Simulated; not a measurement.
# Cd11Cu2PbIr2, r2SCAN: a self-consistent calculation at fixed positions

Program: an electronic-structure code (development build), plane waves with its own PAW datasets. The cell is a crystal's, with a point defect. It was generated, and needn't be a real material.

## Input

Lengths are in Å, energies in eV and positions fractional. Keys for the starting density, mixing and convergence are left out.

```yaml
crystal:
  lattice:
    - [3.116589, 5.519332, -0.069953]
    - [-6.265013, -0.044346, 0.001742]
    - [-3.008718, -1.93453, 11.837065]
  atoms:
    - { symbol: Cd, position: [0.361737, 0.246121, 0.143995] }
    - { symbol: Cd, position: [0.624762, 0.72641, 0.870858] }
    - { symbol: Cu, position: [0.007597, 0.011281, 0.996232] }
    - { symbol: Cu, position: [0.502164, 0.498058, 0.500083] }
    - { symbol: Cd, position: [0.723625, 0.97823, 0.121571] }
    - { symbol: Cd, position: [0.31327, 0.050425, 0.879405] }
    - { symbol: Cd, position: [0.447239, 0.85612, 0.36397] }
    - { symbol: Pb, position: [0.543192, 0.128862, 0.61456] }
    - { symbol: Cd, position: [0.985036, 0.599863, 0.120998] }
    - { symbol: Cd, position: [0.998674, 0.431327, 0.869488] }
    - { symbol: Cd, position: [0.082827, 0.196002, 0.379035] }
    - { symbol: Cd, position: [0.901365, 0.811972, 0.623857] }
    - { symbol: Cd, position: [0.741941, 0.488496, 0.36317] }
    - { symbol: Cd, position: [0.248453, 0.514511, 0.626976] }
    - { symbol: Ir, position: [0.701675, 0.200493, 0.250321] }
    - { symbol: Ir, position: [0.27384, 0.764401, 0.751161] }
kpoints:
  mp_grid: { grid: [4, 4, 2], shift: [0.5, 0.5, 0.0] }
magnetization:
  spin_polarized: false
scf:
  occupations: { method: fermi_dirac, width: 0.0337 }
  lower_state_search: "off"
hamiltonian:
  pseudopotentials: { kind: paw }
  xc: r2scan
basis:
  ecutwfc: 500
```

## Result

- Free energy: -140022.8469 eV per cell, -8751.4279 eV per atom (its zero depends on the PAW datasets)
- Energy extrapolated to zero smearing: -140022.8343 eV per cell
- Valence electrons: 306
- k-points at the start of the run: 16
- Spin: not polarised

Electrons near each atom are the smooth valence density's integral over a sphere (radii in Å: Cd 1.40, Cu 1.40, Pb 1.40, Ir 1.40). The spheres may overlap, only waves up to 11 Å⁻¹ are summed, and the values aren't ionic charges.

| Atom | Electrons |
|---|---|
| Cd 1 | 18.96 |
| Cd 2 | 18.86 |
| Cu 3 | 18.59 |
| Cu 4 | 18.66 |
| Cd 5 | 18.84 |
| Cd 6 | 18.74 |
| Cd 7 | 18.92 |
| Pb 8 | 12.07 |
| Cd 9 | 18.69 |
| Cd 10 | 18.82 |
| Cd 11 | 18.75 |
| Cd 12 | 18.73 |
| Cd 13 | 18.85 |
| Cd 14 | 18.89 |
| Ir 15 | 16.56 |
| Ir 16 | 16.46 |

Long-wave Fourier components of the smooth valence density, as its integral over the cell times exp(-iG·r), in electrons:

| h k l | d, Å | Re | Im |
|---|---|---|---|
| 0 0 1 | 11.811 | 3.98 | -6.42 |
| 0 0 2 | 5.906 | -0.98 | 7.45 |
| 1 0 0 | 5.416 | -3.61 | -0.39 |
| 1 -1 -1 | 5.391 | 1.07 | -9.03 |
| 0 1 0 | 5.385 | 3.60 | 4.47 |
| 1 0 -1 | 5.279 | -3.76 | -3.86 |
| 1 -1 0 | 5.210 | 3.82 | 1.18 |
| 0 1 1 | 5.168 | -6.90 | -11.2 |
| 0 1 -1 | 4.669 | 80.9 | 6.34 |
| 1 -1 -2 | 4.646 | 65.7 | 7.33 |
| 1 0 1 | 4.630 | 70.8 | 8.48 |
| 1 0 -2 | 4.385 | 7.92 | 10.9 |
| 1 -1 1 | 4.319 | -12.3 | -4.33 |
| 0 1 2 | 4.274 | 4.12 | -3.02 |

This state isn't known to be the ground state.
